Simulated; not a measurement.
# I2Ni2, PBE: a self-consistent calculation at fixed positions

Program: an electronic-structure code (development build), plane waves with its own PAW datasets. The cell is a known structure type with other elements put in, at an estimated volume. It was generated, and needn't be a real material.

## Input

Lengths are in Å, energies in eV and positions fractional. Keys for the starting density, mixing and convergence are left out.

```yaml
crystal:
  lattice:
    - [2.099381, 3.636234, 0.0]
    - [-2.099381, 3.636234, 0.0]
    - [0.0, 0.0, 5.689297]
  atoms:
    - { symbol: I, position: [0.3333, 0.3334, 0.25] }
    - { symbol: I, position: [0.6666, 0.6667, 0.75] }
    - { symbol: Ni, position: [0.0, 0.0, 0.0] }
    - { symbol: Ni, position: [0.0, 0.0, 0.5] }
kpoints:
  mp_grid: { grid: [5, 5, 3], shift: [0.0, 0.0, 0.0] }
magnetization:
  spin_polarized: false
scf:
  occupations: { method: fermi_dirac }
  lower_state_search: "off"
hamiltonian:
  pseudopotentials: { kind: paw }
  xc: pbe
basis:
  ecutwfc: 420
```

## Result

- Free energy: -26704.1513 eV per cell, -6676.0378 eV per atom (its zero depends on the PAW datasets)
- Energy extrapolated to zero smearing: -26704.0728 eV per cell
- Valence electrons: 70
- k-points at the start of the run: 18
- Spin: not polarised

Electrons near each atom are the smooth valence density's integral over a sphere (radii in Å: I 1.40, Ni 1.38). The spheres may overlap, only waves up to 11 Å⁻¹ are summed, and the values aren't ionic charges.

| Atom | Electrons |
|---|---|
| I 1 | 15.09 |
| I 2 | 15.09 |
| Ni 3 | 17.32 |
| Ni 4 | 17.32 |

Long-wave Fourier components of the smooth valence density, as its integral over the cell times exp(-iG·r), in electrons:

| h k l | d, Å | Re | Im |
|---|---|---|---|
| 0 1 0 | 3.636 | 17.8 | 0.00 |
| 1 0 0 | 3.636 | 17.8 | 0.00 |
| 1 1 0 | 3.636 | 17.8 | 0.00 |
| 0 1 1 | 3.064 | -17.8 | 0.01 |
| 0 1 -1 | 3.064 | 17.8 | -0.01 |
| 1 0 1 | 3.064 | -17.8 | -0.01 |
| 1 0 -1 | 3.064 | 17.8 | 0.01 |
| 1 1 1 | 3.064 | 17.8 | 0.00 |
| 1 1 -1 | 3.064 | -17.8 | 0.00 |
| 0 0 2 | 2.845 | 7.39 | 0.00 |
| 0 1 2 | 2.240 | 30.4 | 0.00 |
| 0 1 -2 | 2.240 | 30.4 | 0.00 |
| 1 0 2 | 2.240 | 30.4 | 0.00 |
| 1 0 -2 | 2.240 | 30.4 | 0.00 |

This state isn't known to be the ground state.
